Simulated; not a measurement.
# Eu4Ga3Ge4, PBE: a self-consistent calculation at fixed positions

Program: an electronic-structure code (development build), plane waves with its own PAW datasets. The cell is a crystal's, with a point defect. It was generated, and needn't be a real material.

## Input

Lengths are in Å, energies in eV and positions fractional. Keys for the starting density, mixing and convergence are left out.

```yaml
crystal:
  lattice:
    - [2.197084, 3.709904, 0.033587]
    - [-2.140207, 3.677066, 0.032882]
    - [0.002983, 0.162346, 17.972643]
  atoms:
    - { symbol: Eu, position: [0.989486, 0.041627, 0.016804] }
    - { symbol: Eu, position: [0.007842, 0.044761, 0.497899] }
    - { symbol: Eu, position: [0.001329, 0.036014, 0.25127] }
    - { symbol: Eu, position: [0.050548, 0.02913, 0.753616] }
    - { symbol: Ga, position: [0.652223, 0.692599, 0.140238] }
    - { symbol: Ga, position: [0.324229, 0.329049, 0.649014] }
    - { symbol: Ga, position: [0.311604, 0.364087, 0.846413] }
    - { symbol: Ge, position: [0.387137, 0.254242, 0.112724] }
    - { symbol: Ge, position: [0.722636, 0.662504, 0.628751] }
    - { symbol: Ge, position: [0.309242, 0.413036, 0.387756] }
    - { symbol: Ge, position: [0.650833, 0.700479, 0.8982] }
kpoints:
  mp_grid: { grid: [5, 5, 1], shift: [0.5, 0.5, 0.5] }
magnetization:
  spin_polarized: false
scf:
  occupations: { method: fermi_dirac }
  lower_state_search: "off"
hamiltonian:
  pseudopotentials: { kind: paw }
  xc: pbe
basis:
  ecutwfc: 420
```

## Result

- Free energy: -63572.7908 eV per cell, -5779.3446 eV per atom (its zero depends on the PAW datasets)
- Energy extrapolated to zero smearing: -63571.0603 eV per cell
- Valence electrons: 163
- k-points at the start of the run: 13
- Spin: not polarised

Electrons near each atom are the smooth valence density's integral over a sphere (radii in Å: Eu 1.40, Ga 1.40, Ge 1.40). The spheres may overlap, only waves up to 11 Å⁻¹ are summed, and the values aren't ionic charges.

| Atom | Electrons |
|---|---|
| Eu 1 | 14.72 |
| Eu 2 | 14.64 |
| Eu 3 | 14.64 |
| Eu 4 | 14.79 |
| Ga 5 | 12.32 |
| Ga 6 | 12.19 |
| Ga 7 | 12.09 |
| Ge 8 | 13.24 |
| Ge 9 | 13.03 |
| Ge 10 | 12.67 |
| Ge 11 | 12.87 |

Long-wave Fourier components of the smooth valence density, as its integral over the cell times exp(-iG·r), in electrons:

| h k l | d, Å | Re | Im |
|---|---|---|---|
| 0 0 1 | 17.971 | 9.55 | 9.30 |
| 0 0 2 | 8.985 | -3.36 | -14.8 |
| 0 0 3 | 5.990 | -6.74 | -5.47 |
| 0 0 4 | 4.493 | -21.0 | 4.62 |
| 1 0 0 | 3.765 | 10.4 | -11.3 |
| 0 1 0 | 3.715 | 10.5 | -14.6 |
| 1 1 0 | 3.693 | 3.36 | -1.84 |
| 1 0 1 | 3.692 | -9.27 | 7.11 |
| 1 0 -1 | 3.678 | -10.9 | 9.85 |
| 0 1 1 | 3.645 | 1.52 | -2.60 |
| 0 1 -1 | 3.632 | 8.55 | 12.6 |
| 1 1 1 | 3.630 | -0.92 | -17.8 |
| 1 1 -1 | 3.604 | -10.1 | 2.90 |
| 0 0 5 | 3.594 | -6.06 | -17.5 |

This state isn't known to be the ground state.
